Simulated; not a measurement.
# Rh4S8, PBE: a self-consistent calculation at fixed positions

Program: an electronic-structure code (development build), plane waves with its own PAW datasets. The cell is a known structure type with other elements put in, then strained and with its atoms displaced. It was generated, and needn't be a real material.

## Input

Lengths are in Å, energies in eV and positions fractional. Keys for the starting density, mixing and convergence are left out.

```yaml
crystal:
  lattice:
    - [5.616712, -0.082799, 0.026797]
    - [-0.082799, 5.579584, 0.056006]
    - [0.026797, 0.056006, 5.705248]
  atoms:
    - { symbol: Rh, position: [0.000302, 0.992308, 0.994209] }
    - { symbol: Rh, position: [0.501575, 0.008583, 0.499314] }
    - { symbol: Rh, position: [0.498495, 0.496318, 0.995232] }
    - { symbol: Rh, position: [0.012021, 0.49592, 0.495932] }
    - { symbol: S, position: [0.400272, 0.382529, 0.386069] }
    - { symbol: S, position: [0.109715, 0.615711, 0.890119] }
    - { symbol: S, position: [0.885439, 0.103168, 0.603879] }
    - { symbol: S, position: [0.615169, 0.878782, 0.098042] }
    - { symbol: S, position: [0.601198, 0.615379, 0.617888] }
    - { symbol: S, position: [0.89331, 0.385098, 0.116023] }
    - { symbol: S, position: [0.116772, 0.884187, 0.386372] }
    - { symbol: S, position: [0.386102, 0.109695, 0.886143] }
kpoints:
  mp_grid: { grid: [3, 3, 3], shift: [0.0, 0.5, 0.5] }
magnetization:
  spin_polarized: false
scf:
  occupations: { method: fermi_dirac }
  lower_state_search: "off"
hamiltonian:
  pseudopotentials: { kind: paw }
  xc: pbe
basis:
  ecutwfc: 420
```

## Result

- Free energy: -32832.1739 eV per cell, -2736.0145 eV per atom (its zero depends on the PAW datasets)
- Energy extrapolated to zero smearing: -32832.0355 eV per cell
- Valence electrons: 116
- k-points at the start of the run: 14
- Spin: not polarised

Electrons near each atom are the smooth valence density's integral over a sphere (radii in Å: Rh 1.40, S 1.32). The spheres may overlap, only waves up to 11 Å⁻¹ are summed, and the values aren't ionic charges.

| Atom | Electrons |
|---|---|
| Rh 1 | 16.68 |
| Rh 2 | 16.69 |
| Rh 3 | 16.70 |
| Rh 4 | 16.58 |
| S 5 | 5.65 |
| S 6 | 5.61 |
| S 7 | 5.60 |
| S 8 | 5.59 |
| S 9 | 5.57 |
| S 10 | 5.56 |
| S 11 | 5.59 |
| S 12 | 5.61 |

Long-wave Fourier components of the smooth valence density, as its integral over the cell times exp(-iG·r), in electrons:

| h k l | d, Å | Re | Im |
|---|---|---|---|
| 0 0 1 | 5.704 | 0.19 | 0.63 |
| 1 0 0 | 5.615 | -0.35 | -1.18 |
| 0 1 0 | 5.577 | 0.20 | -0.29 |
| 0 1 1 | 4.028 | -0.70 | 2.41 |
| 1 0 1 | 4.021 | 0.20 | 0.03 |
| 1 -1 0 | 4.017 | 0.25 | -0.14 |
| 1 0 -1 | 3.982 | 0.18 | 1.40 |
| 0 1 -1 | 3.948 | 0.33 | 1.03 |
| 1 1 0 | 3.899 | 0.30 | 2.48 |
| 1 -1 -1 | 3.296 | 36.1 | -2.41 |
| 1 -1 1 | 3.273 | 35.5 | 0.05 |
| 1 1 1 | 3.251 | 34.8 | 0.15 |
| 1 1 -1 | 3.188 | 34.7 | -1.46 |
| 0 0 2 | 2.852 | 44.1 | 2.09 |

This state isn't known to be the ground state.
